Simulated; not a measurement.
# NaVCr2F11, a composed functional: a self-consistent calculation at fixed positions

Program: an electronic-structure code (development build), plane waves with its own PAW datasets. The cell is a known structure type with other elements put in, at an estimated volume. It was generated, and needn't be a real material.

## Input

Lengths are in Å, energies in eV and positions fractional. Keys for the starting density, mixing and convergence are left out.

```yaml
crystal:
  lattice:
    - [4.43142207, 3.285441, 0.0]
    - [4.43142207, -3.285441, 0.0]
    - [3.35202234, 0.0, -6.79424345]
  atoms:
    - { symbol: Na, position: [0.0, 0.0, 0.0] }
    - { symbol: V, position: [0.0, 0.0, 0.5] }
    - { symbol: Cr, position: [0.5049, 0.5049, 0.76426] }
    - { symbol: Cr, position: [0.4951, 0.4951, 0.23574] }
    - { symbol: F, position: [0.5, 0.5, 0.5] }
    - { symbol: F, position: [0.3292, 0.6708, 0.0] }
    - { symbol: F, position: [0.6708, 0.3292, 0.0] }
    - { symbol: F, position: [0.2479, 0.2479, 0.3506] }
    - { symbol: F, position: [0.7521, 0.7521, 0.6494] }
    - { symbol: F, position: [0.2668, 0.2668, 0.8905] }
    - { symbol: F, position: [0.7332, 0.7332, 0.1095] }
    - { symbol: F, position: [0.222, 0.8088, 0.6876] }
    - { symbol: F, position: [0.1912, 0.778, 0.3124] }
    - { symbol: F, position: [0.778, 0.1912, 0.3124] }
    - { symbol: F, position: [0.8088, 0.222, 0.6876] }
kpoints:
  mp_grid: { grid: [4, 4, 3], shift: [0.5, 0.5, 0.5] }
magnetization:
  spin_polarized: false
scf:
  occupations: { method: gaussian, width: 0.0114 }
  lower_state_search: "off"
hamiltonian:
  pseudopotentials: { kind: paw }
  xc: { exchange: { b88: 0.33, rpw86: 0.67 }, correlation: lda }
basis:
  ecutwfc: 420
```

## Result

- Free energy: -20356.9978 eV per cell, -1357.1332 eV per atom (its zero depends on the PAW datasets)
- Energy extrapolated to zero smearing: -20356.9964 eV per cell
- Valence electrons: 127
- k-points at the start of the run: 16
- Spin: not polarised

Electrons near each atom are the smooth valence density's integral over a sphere (radii in Å: Na 1.40, V 1.40, Cr 1.40, F 0.96). The spheres may overlap, only waves up to 11 Å⁻¹ are summed, and the values aren't ionic charges.

| Atom | Electrons |
|---|---|
| Na 1 | 8.53 |
| V 2 | 12.32 |
| Cr 3 | 13.63 |
| Cr 4 | 13.63 |
| F 5 | 6.71 |
| F 6 | 6.70 |
| F 7 | 6.70 |
| F 8 | 6.72 |
| F 9 | 6.72 |
| F 10 | 6.69 |
| F 11 | 6.69 |
| F 12 | 6.71 |
| F 13 | 6.71 |
| F 14 | 6.71 |
| F 15 | 6.71 |

Long-wave Fourier components of the smooth valence density, as its integral over the cell times exp(-iG·r), in electrons:

| h k l | d, Å | Re | Im |
|---|---|---|---|
| 0 0 1 | 6.794 | -1.89 | 0.00 |
| 0 1 0 | 5.064 | -11.7 | 0.00 |
| 1 0 0 | 5.064 | -11.7 | 0.00 |
| 0 1 1 | 4.753 | -10.3 | 0.00 |
| 1 0 1 | 4.753 | -10.3 | 0.00 |
| 1 1 1 | 4.377 | -1.89 | 0.00 |
| 1 1 0 | 3.974 | 55.8 | 0.00 |
| 0 1 -1 | 3.603 | -4.90 | 0.00 |
| 1 0 -1 | 3.603 | -4.90 | 0.00 |
| 1 1 2 | 3.442 | -5.95 | 0.00 |
| 0 0 2 | 3.397 | -3.71 | 0.00 |
| 1 -1 0 | 3.285 | 37.6 | 0.00 |
| 0 1 2 | 3.281 | 40.2 | 0.00 |
| 1 0 2 | 3.281 | 40.2 | 0.00 |

This state isn't known to be the ground state.
